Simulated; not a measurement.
# F8P2, a composed functional: a self-consistent calculation at fixed positions

Program: an electronic-structure code (development build), plane waves with its own PAW datasets. The cell is a known structure type with other elements put in, at an estimated volume. It was generated, and needn't be a real material.

## Input

Lengths are in Å, energies in eV and positions fractional. Keys for the starting density, mixing and convergence are left out.

```yaml
crystal:
  lattice:
    - [0.0, 4.543594, 0.0]
    - [4.435789, -2.271797, 0.0]
    - [0.079103, 2.271797, -7.689287]
  atoms:
    - { symbol: F, position: [0.252, 0.816, 0.606] }
    - { symbol: F, position: [0.042, 0.684, 0.894] }
    - { symbol: F, position: [0.748, 0.184, 0.394] }
    - { symbol: F, position: [0.958, 0.316, 0.106] }
    - { symbol: P, position: [0.323, 0.75, 0.75] }
    - { symbol: P, position: [0.677, 0.25, 0.25] }
    - { symbol: F, position: [0.394, 0.502, 0.714] }
    - { symbol: F, position: [0.606, 0.998, 0.786] }
    - { symbol: F, position: [0.606, 0.498, 0.286] }
    - { symbol: F, position: [0.394, 0.002, 0.214] }
kpoints:
  mp_grid: { grid: [5, 4, 3], shift: [0.0, 0.5, 0.5] }
magnetization:
  spin_polarized: false
scf:
  occupations: { method: fermi_dirac }
  lower_state_search: "off"
hamiltonian:
  pseudopotentials: { kind: paw }
  xc:
    exchange: { pbe: { weight: 1.0, kappa: 0.941, mu: 0.179 } }
    correlation: lyp
basis:
  ecutwfc: 420
```

## Result

- Free energy: -7937.2191 eV per cell, -793.7219 eV per atom (its zero depends on the PAW datasets)
- Energy extrapolated to zero smearing: -7937.1969 eV per cell
- Valence electrons: 66
- k-points at the start of the run: 30
- Spin: not polarised

Electrons near each atom are the smooth valence density's integral over a sphere (radii in Å: F 0.96, P 1.39). The spheres may overlap, only waves up to 11 Å⁻¹ are summed, and the values aren't ionic charges.

| Atom | Electrons |
|---|---|
| F 1 | 6.97 |
| F 2 | 6.97 |
| F 3 | 6.97 |
| F 4 | 6.97 |
| P 5 | 14.56 |
| P 6 | 14.56 |
| F 7 | 6.96 |
| F 8 | 6.96 |
| F 9 | 6.96 |
| F 10 | 6.96 |

Long-wave Fourier components of the smooth valence density, as its integral over the cell times exp(-iG·r), in electrons:

| h k l | d, Å | Re | Im |
|---|---|---|---|
| 1 0 1 | 3.916 | 22.5 | 0.00 |
| 1 -1 0 | 3.916 | -22.5 | 0.00 |
| 1 0 0 | 3.907 | -9.42 | 0.00 |
| 1 -1 1 | 3.907 | -9.42 | 0.00 |
| 0 1 1 | 3.859 | -20.4 | 0.00 |
| 0 0 2 | 3.845 | -20.2 | 0.00 |
| 0 1 -1 | 3.825 | 16.0 | 0.00 |
| 1 0 2 | 3.182 | 5.72 | 0.00 |
| 1 -1 -1 | 3.182 | 5.72 | 0.00 |
| 1 0 -1 | 3.168 | -3.19 | 0.00 |
| 1 -1 2 | 3.168 | 3.19 | 0.00 |
| 1 0 3 | 2.454 | 5.40 | 0.00 |
| 1 -1 -2 | 2.454 | -5.40 | 0.00 |
| 1 1 1 | 2.450 | -25.1 | 0.00 |

This state isn't known to be the ground state.
